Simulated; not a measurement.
# Cm2Cl6, PBE: a self-consistent calculation at fixed positions

Program: an electronic-structure code (development build), plane waves with its own PAW datasets. The cell is strained, with displaced atoms. It was generated, and needn't be a real material.

## Input

Lengths are in Å, energies in eV and positions fractional. Keys for the starting density, mixing and convergence are left out.

```yaml
crystal:
  lattice:
    - [3.659236, 6.458084, 0.026295]
    - [-3.434487, 6.328325, 0.040078]
    - [-0.007822, 0.021747, 4.23738]
  atoms:
    - { symbol: Cm, position: [0.398841, 0.298032, 0.291217] }
    - { symbol: Cm, position: [0.66972, 0.643387, 0.792559] }
    - { symbol: Cl, position: [0.353228, 0.93442, 0.228851] }
    - { symbol: Cl, position: [0.119572, 0.301168, 0.742708] }
    - { symbol: Cl, position: [0.710068, 0.380678, 0.217011] }
    - { symbol: Cl, position: [0.652567, 0.021794, 0.776733] }
    - { symbol: Cl, position: [0.845273, 0.693618, 0.273717] }
    - { symbol: Cl, position: [0.338899, 0.598998, 0.767365] }
kpoints:
  mp_grid: { grid: [3, 3, 4], shift: [0.5, 0.0, 0.5] }
magnetization:
  spin_polarized: false
scf:
  occupations: { method: gaussian, width: 0.0573 }
  lower_state_search: "off"
hamiltonian:
  pseudopotentials: { kind: paw }
  xc: pbe
basis:
  ecutwfc: 420
```

## Result

- Free energy: -38869.8401 eV per cell, -4858.7300 eV per atom (its zero depends on the PAW datasets)
- Energy extrapolated to zero smearing: -38869.8002 eV per cell
- Valence electrons: 78
- k-points at the start of the run: 18
- Spin: not polarised

Electrons near each atom are the smooth valence density's integral over a sphere (radii in Å: Cm 1.40, Cl 1.28). The spheres may overlap, only waves up to 11 Å⁻¹ are summed, and the values aren't ionic charges.

| Atom | Electrons |
|---|---|
| Cm 1 | 15.36 |
| Cm 2 | 15.54 |
| Cl 3 | 6.22 |
| Cl 4 | 6.23 |
| Cl 5 | 6.34 |
| Cl 6 | 6.29 |
| Cl 7 | 6.33 |
| Cl 8 | 6.27 |

Long-wave Fourier components of the smooth valence density, as its integral over the cell times exp(-iG·r), in electrons:

| h k l | d, Å | Re | Im |
|---|---|---|---|
| 1 1 0 | 6.390 | -15.5 | -2.65 |
| 1 0 0 | 6.297 | -23.3 | 5.90 |
| 0 1 0 | 6.108 | -15.4 | -1.59 |
| 0 0 1 | 4.237 | 2.23 | 0.10 |
| 2 1 0 | 3.711 | 9.06 | -7.83 |
| 1 2 0 | 3.595 | 12.7 | 3.40 |
| 1 1 1 | 3.548 | 12.6 | -6.51 |
| 1 -1 0 | 3.545 | 15.4 | -6.52 |
| 1 0 1 | 3.518 | -9.31 | 7.63 |
| 1 1 -1 | 3.514 | -9.92 | -4.90 |
| 1 0 -1 | 3.513 | 7.52 | 1.34 |
| 0 1 1 | 3.495 | -14.0 | 0.93 |
| 0 1 -1 | 3.468 | 12.9 | 7.80 |
| 2 2 0 | 3.195 | -10.9 | 0.31 |

This state isn't known to be the ground state.
